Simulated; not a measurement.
# As4CdRe2, r2SCAN: a self-consistent calculation at fixed positions

Program: an electronic-structure code (development build), plane waves with its own PAW datasets. The cell is a known structure type with other elements put in, at an estimated volume. It was generated, and needn't be a real material.

## Input

Lengths are in Å, energies in eV and positions fractional. Keys for the starting density, mixing and convergence are left out.

```yaml
crystal:
  lattice:
    - [0.0, 5.519016, 0.0]
    - [5.519016, 0.0, 0.0]
    - [2.759508, 2.759508, -5.605323]
  atoms:
    - { symbol: As, position: [0.375, 0.375, 0.75] }
    - { symbol: As, position: [0.625, 0.125, 0.25] }
    - { symbol: As, position: [0.875, 0.875, 0.75] }
    - { symbol: As, position: [0.125, 0.625, 0.25] }
    - { symbol: Cd, position: [0.0, 0.0, 0.0] }
    - { symbol: Re, position: [0.75, 0.25, 0.5] }
    - { symbol: Re, position: [0.5, 0.5, 0.0] }
kpoints:
  mp_grid: { grid: [4, 4, 3], shift: [0.0, 0.0, 0.5] }
magnetization:
  spin_polarized: false
scf:
  occupations: { method: gaussian, width: 0.1025 }
  lower_state_search: "off"
hamiltonian:
  pseudopotentials: { kind: paw }
  xc: r2scan
basis:
  ecutwfc: 500
```

## Result

- Free energy: -49483.6375 eV per cell, -7069.0911 eV per atom (its zero depends on the PAW datasets)
- Energy extrapolated to zero smearing: -49483.6247 eV per cell
- Valence electrons: 110
- k-points at the start of the run: 26
- Spin: not polarised

Electrons near each atom are the smooth valence density's integral over a sphere (radii in Å: As 1.40, Cd 1.40, Re 1.40). The spheres may overlap, only waves up to 11 Å⁻¹ are summed, and the values aren't ionic charges.

| Atom | Electrons |
|---|---|
| As 1 | 14.37 |
| As 2 | 14.37 |
| As 3 | 14.37 |
| As 4 | 14.37 |
| Cd 5 | 19.17 |
| Re 6 | 13.72 |
| Re 7 | 13.71 |

Long-wave Fourier components of the smooth valence density, as its integral over the cell times exp(-iG·r), in electrons:

| h k l | d, Å | Re | Im |
|---|---|---|---|
| 0 0 1 | 5.605 | 17.5 | 0.00 |
| 0 1 0 | 4.952 | 5.13 | -11.8 |
| 0 1 1 | 4.952 | 5.13 | 11.8 |
| 1 0 0 | 4.952 | 5.13 | 11.8 |
| 1 0 1 | 4.952 | 5.13 | -11.8 |
| 1 1 1 | 3.902 | 15.5 | 0.00 |
| 1 -1 0 | 3.902 | 15.5 | 0.00 |
| 1 1 0 | 3.203 | 31.5 | 42.0 |
| 1 1 2 | 3.203 | 31.5 | -42.0 |
| 1 -1 1 | 3.203 | 31.5 | 42.0 |
| 1 -1 -1 | 3.203 | 31.5 | -42.0 |
| 0 1 2 | 3.094 | 5.22 | -8.46 |
| 0 1 -1 | 3.094 | 5.23 | 8.47 |
| 1 0 2 | 3.094 | 5.22 | 8.46 |

This state isn't known to be the ground state.
